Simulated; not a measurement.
# AsLu3, r2SCAN with spin-orbit coupling: a self-consistent calculation at fixed positions

Program: an electronic-structure code (development build), plane waves with its own PAW datasets. The cell is a known structure type with other elements put in, at an estimated volume. It was generated, and needn't be a real material.

## Input

Lengths are in Å, energies in eV and positions fractional. Keys for the starting density, mixing and convergence are left out.

```yaml
crystal:
  lattice:
    - [4.614531, 0.0, 0.0]
    - [0.0, 4.614531, 0.0]
    - [0.0, 0.0, 4.614531]
  atoms:
    - { symbol: As, position: [0.0, 0.0, 0.0] }
    - { symbol: Lu, position: [0.0, 0.5, 0.5] }
    - { symbol: Lu, position: [0.5, 0.0, 0.5] }
    - { symbol: Lu, position: [0.5, 0.5, 0.0] }
kpoints:
  mp_grid: { grid: [4, 4, 4], shift: [0.5, 0.5, 0.5] }
magnetization:
  noncollinear: true
  spin_orbit: true
scf:
  occupations: { method: fermi_dirac }
hamiltonian:
  pseudopotentials: { kind: paw_fr }
  xc: r2scan
basis:
  ecutwfc: 500
```

## Result

- Free energy: -49019.5608 eV per cell, -12254.8902 eV per atom (its zero depends on the PAW datasets)
- Energy extrapolated to zero smearing: -49019.4619 eV per cell
- Valence electrons: 90
- k-points at the start of the run: 4
- Spin: spinor wavefunctions, with every site's spin moment under 0.01 μB

Electrons near each atom are the smooth valence density's integral over a sphere (radii in Å: As 1.40, Lu 1.40). The spheres may overlap, only waves up to 11 Å⁻¹ are summed, and the values aren't ionic charges.

| Atom | Electrons |
|---|---|
| As 1 | 13.96 |
| Lu 2 | 22.94 |
| Lu 3 | 22.94 |
| Lu 4 | 22.94 |

Long-wave Fourier components of the smooth valence density, as its integral over the cell times exp(-iG·r), in electrons:

| h k l | d, Å | Re | Im |
|---|---|---|---|
| 0 0 1 | 4.614 | -8.44 | 0.00 |
| 0 1 0 | 4.614 | -8.44 | 0.00 |
| 1 0 0 | 4.614 | -8.44 | 0.00 |
| 0 1 1 | 3.263 | -7.25 | 0.00 |
| 0 1 -1 | 3.263 | -7.25 | 0.00 |
| 1 0 1 | 3.263 | -7.25 | 0.00 |
| 1 0 -1 | 3.263 | -7.25 | 0.00 |
| 1 1 0 | 3.263 | -7.25 | 0.00 |
| 1 -1 0 | 3.263 | -7.25 | 0.00 |
| 1 1 1 | 2.664 | 57.0 | 0.00 |
| 1 1 -1 | 2.664 | 57.0 | 0.00 |
| 1 -1 1 | 2.664 | 57.0 | 0.00 |
| 1 -1 -1 | 2.664 | 57.0 | 0.00 |
| 0 0 2 | 2.307 | 51.1 | 0.00 |

A later search on this cell and these settings reached a lower state, so the state above isn't the ground state.
